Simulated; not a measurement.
# V2I2Cl4, r2SCAN: a self-consistent calculation at fixed positions

Program: an electronic-structure code (development build), plane waves with its own PAW datasets. The cell is disordered. It was generated, and needn't be a real material.

## Input

Lengths are in Å, energies in eV and positions fractional. Keys for the starting density, mixing and convergence are left out.

```yaml
crystal:
  lattice:
    - [4.897211, -0.285136, 0.639456]
    - [-0.203836, 4.189105, -0.052822]
    - [0.461631, -1.169798, 5.409978]
  atoms:
    - { symbol: V, position: [0.422174, 0.219098, 0.498183] }
    - { symbol: V, position: [0.453982, 0.368049, 0.014981] }
    - { symbol: I, position: [0.972029, 0.53461, 0.724882] }
    - { symbol: I, position: [0.932374, 0.374235, 0.265044] }
    - { symbol: Cl, position: [0.868085, 0.064786, 0.879756] }
    - { symbol: Cl, position: [0.15991, 0.870563, 0.055528] }
    - { symbol: Cl, position: [0.518728, 0.787123, 0.764433] }
    - { symbol: Cl, position: [0.730733, 0.826788, 0.212274] }
kpoints:
  mp_grid: { grid: [4, 5, 4], shift: [0.0, 0.5, 0.0] }
magnetization:
  spin_polarized: false
scf:
  occupations: { method: fermi_dirac }
  lower_state_search: "off"
hamiltonian:
  pseudopotentials: { kind: paw }
  xc: r2scan
basis:
  ecutwfc: 500
```

## Result

- Free energy: -25197.6957 eV per cell, -3149.7120 eV per atom (its zero depends on the PAW datasets)
- Energy extrapolated to zero smearing: -25197.5772 eV per cell
- Valence electrons: 88
- k-points at the start of the run: 42
- Spin: not polarised

Electrons near each atom are the smooth valence density's integral over a sphere (radii in Å: V 1.40, I 1.40, Cl 1.28). The spheres may overlap, only waves up to 11 Å⁻¹ are summed, and the values aren't ionic charges.

| Atom | Electrons |
|---|---|
| V 1 | 12.19 |
| V 2 | 12.52 |
| I 3 | 15.90 |
| I 4 | 15.88 |
| Cl 5 | 7.40 |
| Cl 6 | 7.21 |
| Cl 7 | 6.89 |
| Cl 8 | 7.06 |

Long-wave Fourier components of the smooth valence density, as its integral over the cell times exp(-iG·r), in electrons:

| h k l | d, Å | Re | Im |
|---|---|---|---|
| 0 0 1 | 5.298 | 7.45 | 0.72 |
| 1 0 0 | 4.817 | 6.29 | 5.11 |
| 0 1 0 | 4.078 | -14.9 | -13.0 |
| 1 0 1 | 3.988 | 3.25 | 0.02 |
| 0 1 -1 | 3.618 | 10.3 | 7.38 |
| 1 0 -1 | 3.251 | -2.34 | 1.45 |
| 1 -1 0 | 3.209 | -6.53 | -7.33 |
| 1 -1 1 | 3.203 | 10.0 | 1.29 |
| 1 1 0 | 3.023 | -13.1 | 3.86 |
| 0 1 1 | 2.947 | -8.32 | 3.09 |
| 1 1 -1 | 2.658 | 19.1 | 5.49 |
| 0 0 2 | 2.649 | -5.46 | -2.13 |
| 1 1 1 | 2.595 | 8.06 | -1.65 |
| 1 0 2 | 2.549 | -27.8 | -14.1 |

This state isn't known to be the ground state.
